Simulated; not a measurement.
# SmNi2Al9, a composed functional: a self-consistent calculation at fixed positions

Program: an electronic-structure code (development build), plane waves with its own PAW datasets. The cell is a known structure type with other elements put in, at an estimated volume. It was generated, and needn't be a real material.

## Input

Lengths are in Å, energies in eV and positions fractional. Keys for the starting density, mixing and convergence are left out.

```yaml
crystal:
  lattice:
    - [7.930732, 0.0, 0.0]
    - [-3.965366, 6.868215, 0.0]
    - [0.0, 0.0, 3.930577]
  atoms:
    - { symbol: Sm, position: [0.0, 0.0, 0.0] }
    - { symbol: Ni, position: [0.3333, 0.6667, 0.0] }
    - { symbol: Ni, position: [0.6666, 0.3333, 0.0] }
    - { symbol: Al, position: [0.5, 0.0, 0.0] }
    - { symbol: Al, position: [0.5, 0.5, 0.0] }
    - { symbol: Al, position: [0.0, 0.5, 0.0] }
    - { symbol: Al, position: [0.21273, 0.42546, 0.5] }
    - { symbol: Al, position: [0.78727, 0.21273, 0.5] }
    - { symbol: Al, position: [0.57454, 0.78727, 0.5] }
    - { symbol: Al, position: [0.78727, 0.57454, 0.5] }
    - { symbol: Al, position: [0.21273, 0.78727, 0.5] }
    - { symbol: Al, position: [0.42546, 0.21273, 0.5] }
kpoints:
  mp_grid: { grid: [3, 3, 5], shift: [0.0, 0.0, 0.5] }
magnetization:
  spin_polarized: false
scf:
  occupations: { method: fermi_dirac }
  lower_state_search: "off"
hamiltonian:
  pseudopotentials: { kind: paw }
  xc:
    exchange: { pbe: { weight: 1.0, kappa: 1.087, mu: 0.2278 } }
    correlation: pbesol
basis:
  ecutwfc: 420
```

## Result

- Free energy: -24854.1779 eV per cell, -2071.1815 eV per atom (its zero depends on the PAW datasets)
- Energy extrapolated to zero smearing: -24853.7524 eV per cell
- Valence electrons: 79
- k-points at the start of the run: 12
- Spin: not polarised

Electrons near each atom are the smooth valence density's integral over a sphere (radii in Å: Sm 1.40, Ni 1.38, Al 1.40). The spheres may overlap, only waves up to 11 Å⁻¹ are summed, and the values aren't ionic charges.

| Atom | Electrons |
|---|---|
| Sm 1 | 13.64 |
| Ni 2 | 18.18 |
| Ni 3 | 18.18 |
| Al 4 | 2.34 |
| Al 5 | 2.34 |
| Al 6 | 2.34 |
| Al 7 | 2.14 |
| Al 8 | 2.14 |
| Al 9 | 2.14 |
| Al 10 | 2.14 |
| Al 11 | 2.14 |
| Al 12 | 2.14 |

Long-wave Fourier components of the smooth valence density, as its integral over the cell times exp(-iG·r), in electrons:

| h k l | d, Å | Re | Im |
|---|---|---|---|
| 1 0 0 | 6.868 | -7.30 | -0.01 |
| 1 -1 0 | 6.868 | -7.30 | -0.01 |
| 0 1 0 | 6.868 | -7.29 | 0.00 |
| 2 -1 0 | 3.965 | 39.5 | 0.02 |
| 1 1 0 | 3.965 | 39.5 | 0.01 |
| 1 -2 0 | 3.965 | 39.5 | 0.01 |
| 0 0 1 | 3.931 | 37.6 | 0.00 |
| 2 0 0 | 3.434 | -4.22 | -0.01 |
| 2 -2 0 | 3.434 | -4.22 | -0.01 |
| 0 2 0 | 3.434 | -4.24 | 0.00 |
| 1 0 1 | 3.411 | -4.97 | 0.00 |
| 1 0 -1 | 3.411 | -4.97 | 0.00 |
| 1 -1 1 | 3.411 | -4.97 | 0.00 |
| 1 -1 -1 | 3.411 | -4.97 | 0.00 |

This state isn't known to be the ground state.
